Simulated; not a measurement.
# Zn2Al4O8, PBE: a self-consistent calculation at fixed positions

Program: an electronic-structure code (development build), plane waves with its own PAW datasets. The cell is strained, with displaced atoms. It was generated, and needn't be a real material.

## Input

Lengths are in Å, energies in eV and positions fractional. Keys for the starting density, mixing and convergence are left out.

```yaml
crystal:
  lattice:
    - [-0.010162, 4.12463, 4.109972]
    - [4.10188, -0.000338, 4.100148]
    - [4.099821, 4.112748, 0.00172]
  atoms:
    - { symbol: Zn, position: [0.123876, 0.130498, 0.115668] }
    - { symbol: Zn, position: [0.873853, 0.867459, 0.891488] }
    - { symbol: Al, position: [0.511594, 0.512918, 0.468227] }
    - { symbol: Al, position: [0.011886, 0.496647, 0.49834] }
    - { symbol: Al, position: [0.494931, 0.516339, 0.9899] }
    - { symbol: Al, position: [0.502105, 0.992621, 0.495082] }
    - { symbol: O, position: [0.272322, 0.270141, 0.263635] }
    - { symbol: O, position: [0.291447, 0.737191, 0.736247] }
    - { symbol: O, position: [0.267447, 0.241667, 0.704644] }
    - { symbol: O, position: [0.739964, 0.271408, 0.750472] }
    - { symbol: O, position: [0.673154, 0.269189, 0.316753] }
    - { symbol: O, position: [0.732702, 0.739593, 0.720848] }
    - { symbol: O, position: [0.282096, 0.70334, 0.261626] }
    - { symbol: O, position: [0.735101, 0.736937, 0.287007] }
kpoints:
  mp_grid: { grid: [4, 4, 4], shift: [0.5, 0.0, 0.5] }
magnetization:
  spin_polarized: false
scf:
  occupations: { method: gaussian, width: 0.0106 }
  lower_state_search: "off"
hamiltonian:
  pseudopotentials: { kind: paw }
  xc: pbe
basis:
  ecutwfc: 420
```

## Result

- Free energy: -13342.6105 eV per cell, -953.0436 eV per atom (its zero depends on the PAW datasets)
- Energy extrapolated to zero smearing: -13342.6105 eV per cell
- Valence electrons: 84
- k-points at the start of the run: 32
- Spin: not polarised

Electrons near each atom are the smooth valence density's integral over a sphere (radii in Å: Zn 1.40, Al 1.40, O 0.95). The spheres may overlap, only waves up to 11 Å⁻¹ are summed, and the values aren't ionic charges.

| Atom | Electrons |
|---|---|
| Zn 1 | 11.47 |
| Zn 2 | 11.89 |
| Al 3 | 4.30 |
| Al 4 | 3.40 |
| Al 5 | 3.52 |
| Al 6 | 3.97 |
| O 7 | 5.84 |
| O 8 | 5.83 |
| O 9 | 5.82 |
| O 10 | 5.77 |
| O 11 | 5.90 |
| O 12 | 5.84 |
| O 13 | 5.87 |
| O 14 | 5.87 |

Long-wave Fourier components of the smooth valence density, as the integral over the cell of the density times exp(-iG·r), in electrons:

| h k l | d, Å | Re | Im |
|---|---|---|---|
| 1 0 0 | 4.758 | 3.53 | -0.23 |
| 0 1 0 | 4.742 | 6.22 | 0.12 |
| 1 1 1 | 4.742 | -4.79 | 0.18 |
| 0 0 1 | 4.739 | 5.18 | -0.17 |
| 1 0 1 | 4.119 | 1.91 | 0.50 |
| 0 1 1 | 4.106 | 1.32 | 3.18 |
| 1 1 0 | 4.104 | -0.87 | 0.64 |
| 1 -1 0 | 2.912 | 18.2 | -0.18 |
| 2 1 1 | 2.911 | -18.1 | 0.28 |
| 1 0 -1 | 2.906 | 18.9 | -2.19 |
| 1 1 2 | 2.904 | -17.7 | 4.70 |
| 0 1 -1 | 2.903 | 16.8 | -0.38 |
| 1 2 1 | 2.900 | -17.5 | -0.15 |
| 2 0 1 | 2.487 | -8.09 | -0.37 |

This state isn't known to be the ground state.
